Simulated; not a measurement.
# InTa2AuTe2SbAg, r2SCAN: a self-consistent calculation at fixed positions

Program: an electronic-structure code (development build), plane waves with its own PAW datasets. The cell is a stack of two films. It was generated, and needn't be a real material.

## Input

Lengths are in Å, energies in eV and positions fractional. Keys for the starting density, mixing and convergence are left out.

```yaml
crystal:
  lattice:
    - [4.55593, 0.010418, 0.021416]
    - [-0.010418, -4.529622, 0.054986]
    - [0.046068, -0.11828, 9.632336]
  atoms:
    - { symbol: In, position: [0.404321, 0.754355, 0.107895] }
    - { symbol: Ta, position: [0.919882, 0.752531, 0.286614] }
    - { symbol: Au, position: [0.399407, 0.27884, 0.286552] }
    - { symbol: Ta, position: [0.895036, 0.272451, 0.094286] }
    - { symbol: Te, position: [0.40549, 0.562115, 0.846915] }
    - { symbol: Te, position: [0.909217, 0.04375, 0.560898] }
    - { symbol: Sb, position: [0.405178, 0.54286, 0.578575] }
    - { symbol: Ag, position: [0.894546, 0.047271, 0.858498] }
kpoints:
  mp_grid: { grid: [4, 4, 2], shift: [0.5, 0.5, 0.5] }
magnetization:
  spin_polarized: false
scf:
  occupations: { method: gaussian, width: 0.1514 }
  lower_state_search: "off"
hamiltonian:
  pseudopotentials: { kind: paw }
  xc: r2scan
basis:
  ecutwfc: 500
```

## Result

- Free energy: -66752.3596 eV per cell, -8344.0450 eV per atom (its zero depends on the PAW datasets)
- Energy extrapolated to zero smearing: -66752.3380 eV per cell
- Valence electrons: 124
- k-points at the start of the run: 16
- Spin: not polarised

Electrons near each atom are the smooth valence density's integral over a sphere (radii in Å: In 1.40, Ta 1.40, Au 1.40, Te 1.40, Sb 1.40, Ag 1.40). The spheres may overlap, only waves up to 11 Å⁻¹ are summed, and the values aren't ionic charges.

| Atom | Electrons |
|---|---|
| In 1 | 11.68 |
| Ta 2 | 10.94 |
| Au 3 | 17.88 |
| Ta 4 | 11.01 |
| Te 5 | 14.21 |
| Te 6 | 14.07 |
| Sb 7 | 13.05 |
| Ag 8 | 18.10 |

Long-wave Fourier components of the smooth valence density, as its integral over the cell times exp(-iG·r), in electrons:

| h k l | d, Å | Re | Im |
|---|---|---|---|
| 0 0 1 | 9.630 | 6.33 | -4.98 |
| 0 0 2 | 4.815 | -9.00 | 1.04 |
| 1 0 0 | 4.556 | -1.85 | -1.39 |
| 0 1 0 | 4.529 | 0.81 | -5.12 |
| 0 1 1 | 4.137 | -3.25 | 6.19 |
| 1 0 1 | 4.133 | -4.39 | 8.54 |
| 1 0 -1 | 4.103 | 7.29 | -2.60 |
| 0 1 -1 | 4.060 | 6.23 | -2.71 |
| 0 1 2 | 3.340 | 8.68 | 7.22 |
| 1 0 2 | 3.325 | 4.69 | 8.07 |
| 1 0 -2 | 3.293 | 8.61 | 2.94 |
| 0 1 -2 | 3.259 | -0.15 | -1.67 |
| 1 -1 0 | 3.219 | 28.5 | 30.5 |
| 0 0 3 | 3.210 | -19.4 | 28.2 |

This state isn't known to be the ground state.
